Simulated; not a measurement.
# O5FMoBa2Nd, a composed functional: a self-consistent calculation at fixed positions

Program: an electronic-structure code (development build), plane waves with its own PAW datasets. The cell is a crystal's, with a point defect. It was generated, and needn't be a real material.

## Input

Lengths are in Å, energies in eV and positions fractional. Keys for the starting density, mixing and convergence are left out.

```yaml
crystal:
  lattice:
    - [0.060744, 4.076608, 3.985853]
    - [4.440955, -0.072957, 4.119554]
    - [4.410134, 4.179489, -0.042137]
  atoms:
    - { symbol: O, position: [0.706673, 0.278406, 0.287804] }
    - { symbol: F, position: [0.269669, 0.701283, 0.302878] }
    - { symbol: O, position: [0.304884, 0.695354, 0.725465] }
    - { symbol: O, position: [0.73801, 0.28374, 0.712269] }
    - { symbol: O, position: [0.270606, 0.292746, 0.714201] }
    - { symbol: O, position: [0.733908, 0.714644, 0.26002] }
    - { symbol: Mo, position: [0.489192, 0.485762, 0.512188] }
    - { symbol: Ba, position: [0.2505, 0.245543, 0.231995] }
    - { symbol: Ba, position: [0.746188, 0.755514, 0.744731] }
    - { symbol: Nd, position: [0.020251, 0.003067, 0.991608] }
kpoints:
  mp_grid: { grid: [4, 4, 4], shift: [0.0, 0.5, 0.0] }
magnetization:
  spin_polarized: false
scf:
  occupations: { method: fermi_dirac }
  lower_state_search: "off"
hamiltonian:
  pseudopotentials: { kind: paw }
  xc: { exchange: { rpw86: 0.34, slater: 0.66 }, correlation: pbe }
basis:
  ecutwfc: 420
```

## Result

- Free energy: -27259.3264 eV per cell, -2725.9326 eV per atom (its zero depends on the PAW datasets)
- Energy extrapolated to zero smearing: -27258.9979 eV per cell
- Valence electrons: 85
- k-points at the start of the run: 32
- Spin: not polarised

Electrons near each atom are the smooth valence density's integral over a sphere (radii in Å: O 0.95, F 0.96, Mo 1.40, Ba 1.40, Nd 1.40). The spheres may overlap, only waves up to 11 Å⁻¹ are summed, and the values aren't ionic charges.

| Atom | Electrons |
|---|---|
| O 1 | 5.67 |
| F 2 | 6.85 |
| O 3 | 5.69 |
| O 4 | 5.70 |
| O 5 | 5.92 |
| O 6 | 5.67 |
| Mo 7 | 15.10 |
| Ba 8 | 7.36 |
| Ba 9 | 7.36 |
| Nd 10 | 11.76 |

Long-wave Fourier components of the smooth valence density, as its integral over the cell times exp(-iG·r), in electrons:

| h k l | d, Å | Re | Im |
|---|---|---|---|
| 0 1 0 | 4.950 | -8.70 | -0.63 |
| 0 0 1 | 4.902 | -7.10 | 0.66 |
| 1 1 1 | 4.827 | -6.78 | -2.67 |
| 1 0 0 | 4.737 | -6.56 | -2.54 |
| 0 1 1 | 4.394 | 20.7 | -0.15 |
| 1 0 1 | 4.162 | 18.5 | -0.72 |
| 1 1 0 | 4.070 | 19.6 | 1.35 |
| 1 1 2 | 3.033 | 12.5 | 3.27 |
| 1 2 1 | 3.019 | 14.4 | 0.50 |
| 1 -1 0 | 3.010 | 13.2 | 1.16 |
| 0 1 -1 | 2.974 | 12.9 | 0.97 |
| 1 0 -1 | 2.954 | 13.6 | 0.65 |
| 2 1 1 | 2.850 | 10.3 | 0.39 |
| 0 2 1 | 2.639 | -1.14 | 0.76 |

This state isn't known to be the ground state.
